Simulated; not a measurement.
# NTa, a composed functional: a self-consistent calculation at fixed positions

Program: an electronic-structure code (development build), plane waves with its own PAW datasets. The cell matches entry 1538016 of the Crystallography Open Database, at 0.963 times its volume per atom.

## Input

Lengths are in Å, energies in eV and positions fractional. Keys for the starting density, mixing and convergence are left out.

```yaml
crystal:
  lattice:
    - [2.90166904, 0.0, 0.0]
    - [-1.45083452, 2.51291649, 0.0]
    - [0.0, 0.0, 2.84734916]
  atoms:
    - { symbol: "N", position: [0.0, 0.0, 0.0] }
    - { symbol: Ta, position: [0.3333, 0.6667, 0.5] }
kpoints:
  mp_grid: { grid: [5, 5, 4], shift: [0, 0, 0] }
magnetization:
  spin_polarized: false
scf:
  occupations: { method: fermi_dirac }
hamiltonian:
  pseudopotentials: { kind: paw }
  xc:
    exchange: pbe
    correlation: pbe
    exx: { coeff: 0.399, omega: 0.293 }
basis:
  ecutwfc: 420
```

## Result

The hybrid ran on the mesh above. Its free energy and density were then corrected to a 7×7×6 mesh, by adding the change that a PBE run showed between the two meshes.

- Free energy: -10319.5429 eV per cell, -5159.7715 eV per atom (its zero depends on the PAW datasets)
- Valence electrons: 18
- k-points at the start of the run: 27
- Spin: not polarised

Electrons near each atom are the smooth valence density's integral over a sphere (radii in Å: N 1.02, Ta 1.40). The spheres may overlap, only waves up to 11 Å⁻¹ are summed, and the values aren't ionic charges.

| Atom | Electrons |
|---|---|
| N 1 | 5.15 |
| Ta 2 | 11.75 |

Long-wave Fourier components of the smooth valence density, as its integral over the cell times exp(-iG·r), in electrons:

| h k l | d, Å | Re | Im |
|---|---|---|---|
| 0 0 1 | 2.847 | -2.94 | 0.00 |
| 1 -1 0 | 2.513 | 0.27 | 4.39 |
| 0 1 0 | 2.513 | 0.27 | 4.39 |
| 1 0 0 | 2.513 | 0.27 | -4.39 |
| 1 -1 1 | 1.884 | 3.39 | -2.54 |
| 1 -1 -1 | 1.884 | 3.39 | -2.54 |
| 0 1 1 | 1.884 | 3.39 | -2.54 |
| 0 1 -1 | 1.884 | 3.39 | -2.54 |
| 1 0 1 | 1.884 | 3.39 | 2.54 |
| 1 0 -1 | 1.884 | 3.39 | 2.54 |
| 1 -2 0 | 1.451 | 2.33 | 0.00 |
| 2 -1 0 | 1.451 | 2.33 | 0.00 |
| 1 1 0 | 1.451 | 2.33 | 0.00 |
| 0 0 2 | 1.424 | 2.22 | 0.00 |

This state isn't known to be the ground state.
